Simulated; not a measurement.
# TbSi2Ag2, PBE: a self-consistent calculation at fixed positions

Program: an electronic-structure code (development build), plane waves with its own PAW datasets. The cell is strained, with displaced atoms. It was generated, and needn't be a real material.

## Input

Lengths are in Å, energies in eV and positions fractional. Keys for the starting density, mixing and convergence are left out.

```yaml
crystal:
  lattice:
    - [-0.056722, 4.172032, 0.082437]
    - [4.223502, -0.056722, 0.003935]
    - [2.078282, 1.950639, -5.184531]
  atoms:
    - { symbol: Tb, position: [0.002193, 0.013684, 0.98669] }
    - { symbol: Si, position: [0.367537, 0.391861, 0.21573] }
    - { symbol: Si, position: [0.601525, 0.60374, 0.790195] }
    - { symbol: Ag, position: [0.757062, 0.251695, 0.514496] }
    - { symbol: Ag, position: [0.263428, 0.74498, 0.510207] }
kpoints:
  mp_grid: { grid: [5, 5, 4], shift: [0.5, 0.5, 0.0] }
magnetization:
  spin_polarized: true
scf:
  occupations: { method: fermi_dirac }
hamiltonian:
  pseudopotentials: { kind: paw }
  xc: pbe
basis:
  ecutwfc: 420
```

## Result

- Free energy: -26398.3423 eV per cell, -5279.6685 eV per atom (its zero depends on the PAW datasets)
- Energy extrapolated to zero smearing: -26398.2299 eV per cell
- Valence electrons: 65
- k-points at the start of the run: 51
- Spin: collinear
- Total spin moment of the cell: about 5.8 μB

Electrons near each atom are the smooth valence density's integral over a sphere (radii in Å: Tb 1.40, Si 1.40, Ag 1.40). The spheres may overlap, only waves up to 11 Å⁻¹ are summed, and the values aren't ionic charges. The spin moments are the program's own, from other spheres that don't overlap.

| Atom | Electrons | Spin moment, μB |
|---|---|---|
| Tb 1 | 16.72 | 5.78 |
| Si 2 | 3.54 | -0.01 |
| Si 3 | 3.66 | -0.01 |
| Ag 4 | 18.29 | 0.00 |
| Ag 5 | 18.29 | 0.00 |

Long-wave Fourier components of the smooth valence density, as its integral over the cell times exp(-iG·r), in electrons:

| h k l | d, Å | Re | Im |
|---|---|---|---|
| 0 0 1 | 5.225 | -15.9 | 3.84 |
| 1 0 0 | 3.926 | 10.3 | -0.44 |
| 0 1 0 | 3.918 | 9.99 | -1.24 |
| 0 1 1 | 3.911 | 11.7 | -0.09 |
| 1 0 1 | 3.819 | 10.6 | 0.68 |
| 1 -1 0 | 3.007 | -11.5 | 2.92 |
| 1 1 1 | 2.927 | -11.3 | 3.28 |
| 1 0 -1 | 2.727 | 12.1 | -0.95 |
| 0 1 -1 | 2.690 | 11.1 | -1.75 |
| 0 1 2 | 2.683 | 9.94 | 1.00 |
| 1 -1 -1 | 2.638 | 33.3 | -0.04 |
| 1 0 2 | 2.621 | 10.7 | 1.57 |
| 0 0 2 | 2.612 | 31.1 | -1.73 |
| 1 1 0 | 2.587 | 32.6 | -2.20 |

This state isn't known to be the ground state. An open f shell has many self-consistent states, and a run often ends in a higher one.
